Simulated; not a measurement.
# S2Cl8Sm4, PBE: a self-consistent calculation at fixed positions

Program: an electronic-structure code (development build), plane waves with its own PAW datasets. The cell matches entry 1521524 of the Crystallography Open Database, at 1.016 times its volume per atom.

## Input

Lengths are in Å, energies in eV and positions fractional. Keys for the starting density, mixing and convergence are left out.

```yaml
crystal:
  lattice:
    - [0.0, 6.429091, 0.0]
    - [7.640345, -3.214545, 0.0]
    - [0.989515, 0.0, -6.990318]
  atoms:
    - { symbol: S, position: [0.9336, 1.0, 0.75] }
    - { symbol: S, position: [0.0664, 1.0, 0.25] }
    - { symbol: Cl, position: [0.30485, 0.8225, 0.9248] }
    - { symbol: Cl, position: [0.48235, 0.1775, 0.5752] }
    - { symbol: Cl, position: [0.69515, 0.1775, 0.0752] }
    - { symbol: Cl, position: [0.51765, 0.8225, 0.4248] }
    - { symbol: Cl, position: [0.13941, 0.44102, 0.6807] }
    - { symbol: Cl, position: [0.69839, 0.55898, 0.8193] }
    - { symbol: Cl, position: [0.86059, 0.55898, 0.3193] }
    - { symbol: Cl, position: [0.30161, 0.44102, 0.1807] }
    - { symbol: Sm, position: [0.31489, 0.21498, 0.92196] }
    - { symbol: Sm, position: [0.09991, 0.78502, 0.57804] }
    - { symbol: Sm, position: [0.68511, 0.78502, 0.07804] }
    - { symbol: Sm, position: [0.90009, 0.21498, 0.42196] }
kpoints:
  mp_grid: { grid: [3, 3, 3], shift: [0.0, 0.0, 0.0] }
magnetization:
  spin_polarized: false
scf:
  occupations: { method: fermi_dirac }
  lower_state_search: "off"
hamiltonian:
  pseudopotentials: { kind: paw }
  xc: pbe
basis:
  ecutwfc: 420
```

## Result

- Free energy: -43429.8092 eV per cell, -3102.1292 eV per atom (its zero depends on the PAW datasets)
- Energy extrapolated to zero smearing: -43428.1991 eV per cell
- Valence electrons: 132
- k-points at the start of the run: 10
- Spin: not polarised

Electrons near each atom are the smooth valence density's integral over a sphere (radii in Å: S 1.32, Cl 1.28, Sm 1.40). The spheres may overlap, only waves up to 11 Å⁻¹ are summed, and the values aren't ionic charges.

| Atom | Electrons |
|---|---|
| S 1 | 5.36 |
| S 2 | 5.36 |
| Cl 3 | 6.24 |
| Cl 4 | 6.24 |
| Cl 5 | 6.24 |
| Cl 6 | 6.24 |
| Cl 7 | 6.23 |
| Cl 8 | 6.23 |
| Cl 9 | 6.23 |
| Cl 10 | 6.23 |
| Sm 11 | 13.56 |
| Sm 12 | 13.56 |
| Sm 13 | 13.56 |
| Sm 14 | 13.56 |

Long-wave Fourier components of the smooth valence density, as its integral over the cell times exp(-iG·r), in electrons:

| h k l | d, Å | Re | Im |
|---|---|---|---|
| 0 1 0 | 7.565 | 10.5 | 0.00 |
| 1 0 0 | 5.917 | 7.87 | 0.00 |
| 1 -1 0 | 5.917 | 7.87 | 0.00 |
| 1 0 1 | 4.644 | -6.56 | 0.00 |
| 1 -1 -1 | 4.644 | 6.56 | 0.00 |
| 1 0 -1 | 4.399 | -38.3 | 0.00 |
| 1 -1 1 | 4.399 | 38.3 | 0.00 |
| 1 1 0 | 3.968 | -5.16 | 0.00 |
| 1 -2 0 | 3.968 | -5.16 | 0.00 |
| 0 2 0 | 3.783 | -27.8 | 0.00 |
| 1 -2 -1 | 3.627 | 25.3 | 0.00 |
| 1 1 1 | 3.627 | -25.3 | 0.00 |
| 0 0 2 | 3.495 | 14.1 | 0.00 |
| 0 1 2 | 3.357 | 26.5 | 0.00 |

This state isn't known to be the ground state.
